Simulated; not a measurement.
# Cd3Pd3Gd3, PBE: a self-consistent calculation at fixed positions

Program: an electronic-structure code (development build), plane waves with its own PAW datasets. The cell is a known structure type with other elements put in, then strained and with its atoms displaced. It was generated, and needn't be a real material.

## Input

Lengths are in Å, energies in eV and positions fractional. Keys for the starting density, mixing and convergence are left out.

```yaml
crystal:
  lattice:
    - [3.863019, 6.876287, -0.149229]
    - [-3.879682, 6.885907, -0.071383]
    - [-0.042481, -0.069506, 4.136606]
  atoms:
    - { symbol: Cd, position: [0.744893, 0.261762, 0.501157] }
    - { symbol: Cd, position: [0.232653, 0.031083, 0.560944] }
    - { symbol: Cd, position: [0.003757, 0.7671, 0.518874] }
    - { symbol: Pd, position: [0.995719, 0.014402, 0.959134] }
    - { symbol: Pd, position: [0.307738, 0.332711, 0.46406] }
    - { symbol: Pd, position: [0.7078, 0.660169, 0.518099] }
    - { symbol: Gd, position: [0.393499, 0.629055, 0.983235] }
    - { symbol: Gd, position: [0.602845, 0.014192, 0.003973] }
    - { symbol: Gd, position: [0.012314, 0.416422, 0.073543] }
kpoints:
  mp_grid: { grid: [3, 3, 4], shift: [0.0, 0.0, 0.0] }
magnetization:
  spin_polarized: false
scf:
  occupations: { method: fermi_dirac }
  lower_state_search: "off"
hamiltonian:
  pseudopotentials: { kind: paw }
  xc: pbe
basis:
  ecutwfc: 420
```

## Result

- Free energy: -73662.5586 eV per cell, -8184.7287 eV per atom (its zero depends on the PAW datasets)
- Energy extrapolated to zero smearing: -73661.1946 eV per cell
- Valence electrons: 168
- k-points at the start of the run: 19
- Spin: not polarised

Electrons near each atom are the smooth valence density's integral over a sphere (radii in Å: Cd 1.40, Pd 1.40, Gd 1.40). The spheres may overlap, only waves up to 11 Å⁻¹ are summed, and the values aren't ionic charges.

| Atom | Electrons |
|---|---|
| Cd 1 | 18.75 |
| Cd 2 | 18.82 |
| Cd 3 | 18.82 |
| Pd 4 | 17.34 |
| Pd 5 | 17.29 |
| Pd 6 | 17.21 |
| Gd 7 | 15.75 |
| Gd 8 | 15.76 |
| Gd 9 | 15.89 |

Long-wave Fourier components of the smooth valence density, as its integral over the cell times exp(-iG·r), in electrons:

| h k l | d, Å | Re | Im |
|---|---|---|---|
| 1 1 0 | 6.878 | 3.61 | 0.19 |
| 0 1 0 | 6.755 | 9.15 | -3.36 |
| 1 0 0 | 6.738 | 16.8 | -0.89 |
| 0 0 1 | 4.134 | -23.1 | 5.22 |
| 1 2 0 | 3.950 | 10.9 | 1.17 |
| 2 1 0 | 3.940 | 5.82 | 4.84 |
| 1 -1 0 | 3.871 | 11.0 | -5.94 |
| 1 1 -1 | 3.596 | 1.86 | -10.1 |
| 1 0 -1 | 3.578 | -5.01 | -2.43 |
| 0 1 1 | 3.529 | -1.26 | 17.0 |
| 0 1 -1 | 3.524 | 14.1 | -9.15 |
| 1 1 1 | 3.493 | 12.7 | 10.6 |
| 1 0 1 | 3.472 | -1.55 | -1.74 |
| 2 2 0 | 3.439 | 14.9 | -2.10 |

This state isn't known to be the ground state.
